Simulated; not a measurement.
# P10ZrH2O6Zn12, r2SCAN: a self-consistent calculation at fixed positions

Program: an electronic-structure code (development build), plane waves with its own PAW datasets. The cell is a stack of two films. It was generated, and needn't be a real material.

## Input

Lengths are in Å, energies in eV and positions fractional. Keys for the starting density, mixing and convergence are left out.

```yaml
crystal:
  lattice:
    - [5.459011, -0.013898, -0.053189]
    - [0.0141, -5.457149, 0.152835]
    - [-0.158437, -0.448749, 16.241039]
  atoms:
    - { symbol: P, position: [0.662363, 0.127752, 0.232428] }
    - { symbol: P, position: [0.663271, 0.702574, 0.046161] }
    - { symbol: Zr, position: [0.172199, 0.423582, 0.140339] }
    - { symbol: H, position: [0.661556, 0.875241, 0.229084] }
    - { symbol: H, position: [0.663216, 0.993372, 0.04486] }
    - { symbol: O, position: [0.882051, 0.222389, 0.182442] }
    - { symbol: O, position: [0.432474, 0.204473, 0.188526] }
    - { symbol: O, position: [0.170637, 0.222356, 0.042432] }
    - { symbol: O, position: [0.432742, 0.622324, 0.085088] }
    - { symbol: O, position: [0.883122, 0.624222, 0.088443] }
    - { symbol: O, position: [0.154166, 0.648916, 0.239445] }
    - { symbol: Zn, position: [0.052831, 0.83233, 0.587762] }
    - { symbol: Zn, position: [0.052026, 0.828726, 0.945921] }
    - { symbol: Zn, position: [0.541416, 0.806787, 0.596254] }
    - { symbol: Zn, position: [0.540434, 0.81111, 0.951072] }
    - { symbol: Zn, position: [0.049575, 0.330643, 0.417994] }
    - { symbol: Zn, position: [0.059674, 0.320276, 0.769966] }
    - { symbol: Zn, position: [0.032054, 0.310384, 0.59049] }
    - { symbol: Zn, position: [0.045384, 0.329063, 0.948995] }
    - { symbol: Zn, position: [0.54803, 0.321824, 0.418015] }
    - { symbol: Zn, position: [0.53377, 0.304154, 0.76587] }
    - { symbol: Zn, position: [0.53066, 0.825183, 0.420203] }
    - { symbol: Zn, position: [0.550951, 0.82912, 0.761263] }
    - { symbol: P, position: [0.784344, 0.570633, 0.327764] }
    - { symbol: P, position: [0.786187, 0.570147, 0.678702] }
    - { symbol: P, position: [0.284582, 0.065323, 0.329879] }
    - { symbol: P, position: [0.322719, 0.065095, 0.681327] }
    - { symbol: P, position: [0.784866, 0.062762, 0.505299] }
    - { symbol: P, position: [0.775753, 0.095204, 0.857083] }
    - { symbol: P, position: [0.285757, 0.571471, 0.502282] }
    - { symbol: P, position: [0.292364, 0.567842, 0.858092] }
kpoints:
  mp_grid: { grid: [4, 4, 2], shift: [0.5, 0.5, 0.5] }
magnetization:
  spin_polarized: false
scf:
  occupations: { method: fermi_dirac, width: 0.0489 }
  lower_state_search: "off"
hamiltonian:
  pseudopotentials: { kind: paw }
  xc: r2scan
basis:
  ecutwfc: 500
```

## Result

- Free energy: -55131.9169 eV per cell, -1778.4489 eV per atom (its zero depends on the PAW datasets)
- Energy extrapolated to zero smearing: -55131.8836 eV per cell
- Valence electrons: 244
- k-points at the start of the run: 16
- Spin: not polarised

Electrons near each atom are the smooth valence density's integral over a sphere (radii in Å: P 1.39, Zr 1.40, H 0.66, O 0.95, Zn 1.40). The spheres may overlap, only waves up to 11 Å⁻¹ are summed, and the values aren't ionic charges.

| Atom | Electrons |
|---|---|
| P 1 | 7.53 |
| P 2 | 9.17 |
| Zr 3 | 10.68 |
| H 4 | 0.78 |
| H 5 | 0.68 |
| O 6 | 5.94 |
| O 7 | 6.06 |
| O 8 | 5.77 |
| O 9 | 6.05 |
| O 10 | 6.09 |
| O 11 | 5.49 |
| Zn 12 | 11.53 |
| Zn 13 | 11.16 |
| Zn 14 | 11.64 |
| Zn 15 | 12.12 |
| Zn 16 | 11.51 |
| Zn 17 | 11.42 |
| Zn 18 | 11.42 |
| Zn 19 | 11.97 |
| Zn 20 | 11.57 |
| Zn 21 | 11.71 |
| Zn 22 | 11.58 |
| Zn 23 | 11.62 |
| P 24 | 4.25 |
| P 25 | 4.82 |
| P 26 | 4.29 |
| P 27 | 4.92 |
| P 28 | 4.84 |
| P 29 | 4.79 |
| P 30 | 4.75 |
| P 31 | 4.68 |

Long-wave Fourier components of the smooth valence density, as its integral over the cell times exp(-iG·r), in electrons:

| h k l | d, Å | Re | Im |
|---|---|---|---|
| 0 0 1 | 16.220 | -1.29 | 15.4 |
| 0 0 2 | 8.110 | 15.6 | -3.16 |
| 1 0 0 | 5.458 | 1.56 | -9.93 |
| 0 1 0 | 5.451 | -12.1 | -7.40 |
| 0 0 3 | 5.407 | -2.33 | -11.3 |
| 0 1 1 | 5.256 | -16.3 | 16.5 |
| 1 0 -1 | 5.204 | 14.9 | -6.00 |
| 1 0 1 | 5.143 | 7.15 | -8.18 |
| 0 1 -1 | 5.082 | 2.25 | -6.34 |
| 0 1 2 | 4.645 | 10.8 | 26.4 |
| 1 0 -2 | 4.570 | 22.6 | 10.4 |
| 1 0 2 | 4.487 | 9.60 | -17.9 |
| 0 1 -2 | 4.412 | -5.06 | 17.8 |
| 0 0 4 | 4.055 | -2.19 | 18.4 |

This state isn't known to be the ground state.
